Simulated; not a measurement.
# Cd2C2O5, PBE: a self-consistent calculation at fixed positions

Program: an electronic-structure code (development build), plane waves with its own PAW datasets. The cell is a crystal's, with a point defect. It was generated, and needn't be a real material.

## Input

Lengths are in Å, energies in eV and positions fractional. Keys for the starting density, mixing and convergence are left out.

```yaml
crystal:
  lattice:
    - [2.336392, 4.183304, 0.147261]
    - [-2.457979, 4.253502, 0.058432]
    - [-2.319386, 1.572333, 5.365394]
  atoms:
    - { symbol: Cd, position: [0.969576, 0.015814, 0.971735] }
    - { symbol: Cd, position: [0.481984, 0.987968, 0.471655] }
    - { symbol: C, position: [0.256497, 0.482517, 0.768365] }
    - { symbol: C, position: [0.737458, 0.47857, 0.258395] }
    - { symbol: O, position: [0.524947, 0.20053, 0.768875] }
    - { symbol: O, position: [0.256423, 0.766873, 0.751466] }
    - { symbol: O, position: [0.00411, 0.47583, 0.755289] }
    - { symbol: O, position: [0.742774, 0.235414, 0.282142] }
    - { symbol: O, position: [0.983986, 0.559255, 0.250384] }
kpoints:
  mp_grid: { grid: [5, 5, 4], shift: [0.0, 0.5, 0.5] }
magnetization:
  spin_polarized: false
scf:
  occupations: { method: fermi_dirac }
  lower_state_search: "off"
hamiltonian:
  pseudopotentials: { kind: paw }
  xc: pbe
basis:
  ecutwfc: 420
```

## Result

- Free energy: -19842.4045 eV per cell, -2204.7116 eV per atom (its zero depends on the PAW datasets)
- Energy extrapolated to zero smearing: -19842.4043 eV per cell
- Valence electrons: 78
- k-points at the start of the run: 50
- Spin: not polarised

Electrons near each atom are the smooth valence density's integral over a sphere (radii in Å: Cd 1.40, C 1.06, O 0.95). The spheres may overlap, only waves up to 11 Å⁻¹ are summed, and the values aren't ionic charges.

| Atom | Electrons |
|---|---|
| Cd 1 | 18.91 |
| Cd 2 | 18.67 |
| C 3 | 5.80 |
| C 4 | 5.37 |
| O 5 | 5.93 |
| O 6 | 5.90 |
| O 7 | 6.04 |
| O 8 | 6.18 |
| O 9 | 5.77 |

Long-wave Fourier components of the smooth valence density, as its integral over the cell times exp(-iG·r), in electrons:

| h k l | d, Å | Re | Im |
|---|---|---|---|
| 0 0 1 | 5.368 | -0.03 | 5.44 |
| 0 1 1 | 4.074 | -2.18 | -0.76 |
| 1 0 0 | 4.038 | 4.03 | 2.42 |
| 1 1 0 | 4.027 | -0.11 | 4.04 |
| 1 1 1 | 3.811 | 21.1 | 8.90 |
| 0 1 0 | 3.751 | 18.2 | -4.41 |
| 1 0 -1 | 3.580 | 15.0 | 2.42 |
| 1 0 1 | 2.962 | 37.4 | 3.42 |
| 0 1 2 | 2.901 | 37.5 | 11.5 |
| 1 1 -1 | 2.841 | 30.0 | 0.96 |
| 0 0 2 | 2.684 | -0.54 | 12.3 |
| 1 1 2 | 2.622 | -0.18 | -4.09 |
| 0 1 -1 | 2.571 | 1.42 | -2.81 |
| 1 0 -2 | 2.468 | -1.73 | 1.00 |

This state isn't known to be the ground state.
